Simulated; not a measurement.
# NiZn3N, a composed functional: a self-consistent calculation at fixed positions

Program: an electronic-structure code (development build), plane waves with its own PAW datasets. The cell is a known structure type with other elements put in, at an estimated volume. It was generated, and needn't be a real material.

## Input

Lengths are in Å, energies in eV and positions fractional. Keys for the starting density, mixing and convergence are left out.

```yaml
crystal:
  lattice:
    - [3.980155, 0.0, 0.0]
    - [0.0, 3.980155, 0.0]
    - [0.0, 0.0, 3.980155]
  atoms:
    - { symbol: Ni, position: [0.0, 0.0, 0.0] }
    - { symbol: Zn, position: [0.0, 0.5, 0.5] }
    - { symbol: Zn, position: [0.5, 0.0, 0.5] }
    - { symbol: Zn, position: [0.5, 0.5, 0.0] }
    - { symbol: "N", position: [0.5, 0.5, 0.5] }
kpoints:
  mp_grid: { grid: [3, 3, 3], shift: [0, 0, 0] }
magnetization:
  spin_polarized: false
scf:
  occupations: { method: fermi_dirac, width: 0.1395 }
hamiltonian:
  pseudopotentials: { kind: paw }
  xc:
    exchange: pbe
    correlation: pbe
    exx: { coeff: 0.347, omega: 0.187 }
basis:
  ecutwfc: 420
```

## Result

The hybrid ran on the mesh above. Its free energy and density were then corrected to a 5×5×5 mesh, by adding the change that a PBE run showed between the two meshes.

- Free energy: -16175.2051 eV per cell, -3235.0410 eV per atom (its zero depends on the PAW datasets)
- Valence electrons: 59
- k-points at the start of the run: 4
- Spin: not polarised

Electrons near each atom are the smooth valence density's integral over a sphere (radii in Å: Ni 1.38, Zn 1.40, N 1.02). The spheres may overlap, only waves up to 11 Å⁻¹ are summed, and the values aren't ionic charges.

| Atom | Electrons |
|---|---|
| Ni 1 | 17.44 |
| Zn 2 | 11.53 |
| Zn 3 | 11.53 |
| Zn 4 | 11.53 |
| N 5 | 5.01 |

Long-wave Fourier components of the smooth valence density, as its integral over the cell times exp(-iG·r), in electrons:

| h k l | d, Å | Re | Im |
|---|---|---|---|
| 0 0 1 | 3.980 | 1.72 | 0.00 |
| 0 1 0 | 3.980 | 1.72 | 0.00 |
| 1 0 0 | 3.980 | 1.72 | 0.00 |
| 0 1 1 | 2.814 | 8.41 | 0.00 |
| 0 1 -1 | 2.814 | 8.41 | 0.00 |
| 1 0 1 | 2.814 | 8.41 | 0.00 |
| 1 0 -1 | 2.814 | 8.41 | 0.00 |
| 1 1 0 | 2.814 | 8.41 | 0.00 |
| 1 -1 0 | 2.814 | 8.41 | 0.00 |
| 1 1 1 | 2.298 | 30.6 | 0.00 |
| 1 1 -1 | 2.298 | 30.6 | 0.00 |
| 1 -1 1 | 2.298 | 30.6 | 0.00 |
| 1 -1 -1 | 2.298 | 30.6 | 0.00 |
| 0 0 2 | 1.990 | 31.9 | 0.00 |

This state isn't known to be the ground state.
